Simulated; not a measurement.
# LaTe, r2SCAN: a self-consistent calculation at fixed positions

Program: an electronic-structure code (development build), plane waves with its own PAW datasets. The cell is a crystal's, with a point defect. It was generated, and needn't be a real material.

## Input

Lengths are in Å, energies in eV and positions fractional. Keys for the starting density, mixing and convergence are left out.

```yaml
crystal:
  lattice:
    - [0.027863, 3.069751, 2.98008]
    - [3.038578, -0.12458, 3.132523]
    - [3.107758, 3.291374, -0.193761]
  atoms:
    - { symbol: La, position: [0.541886, 0.444036, 0.456943] }
    - { symbol: Te, position: [0.966288, 0.924668, 0.998361] }
kpoints:
  mp_grid: { grid: [5, 5, 5], shift: [0.5, 0.5, 0.5] }
magnetization:
  spin_polarized: false
scf:
  occupations: { method: gaussian, width: 0.2866 }
  lower_state_search: "off"
hamiltonian:
  pseudopotentials: { kind: paw }
  xc: r2scan
basis:
  ecutwfc: 500
```

## Result

- Free energy: -13262.6395 eV per cell, -6631.3197 eV per atom (its zero depends on the PAW datasets)
- Energy extrapolated to zero smearing: -13262.6144 eV per cell
- Valence electrons: 27
- k-points at the start of the run: 63
- Spin: not polarised

Electrons near each atom are the smooth valence density's integral over a sphere (radii in Å: La 1.40, Te 1.40). The spheres may overlap, only waves up to 11 Å⁻¹ are summed, and the values aren't ionic charges.

| Atom | Electrons |
|---|---|
| La 1 | 8.29 |
| Te 2 | 14.38 |

Long-wave Fourier components of the smooth valence density, as its integral over the cell times exp(-iG·r), in electrons:

| h k l | d, Å | Re | Im |
|---|---|---|---|
| 0 0 1 | 3.815 | 5.92 | -1.40 |
| 0 1 0 | 3.705 | 4.81 | 3.21 |
| 1 1 1 | 3.525 | 3.47 | 5.10 |
| 1 0 0 | 3.485 | 5.57 | 3.56 |
| 1 0 1 | 3.227 | 14.3 | 2.25 |
| 1 1 0 | 3.139 | 11.8 | 6.57 |
| 0 1 1 | 3.058 | 11.8 | 6.82 |
| 0 1 -1 | 2.382 | 9.07 | 3.53 |
| 1 1 2 | 2.254 | 7.01 | 5.74 |
| 1 0 -1 | 2.203 | 8.29 | 0.37 |
| 1 -1 0 | 2.188 | 8.06 | -2.85 |
| 1 2 1 | 2.179 | 4.03 | 7.35 |
| 2 1 1 | 2.138 | 5.80 | 5.32 |
| 1 0 2 | 2.012 | 4.39 | 0.93 |

This state isn't known to be the ground state.
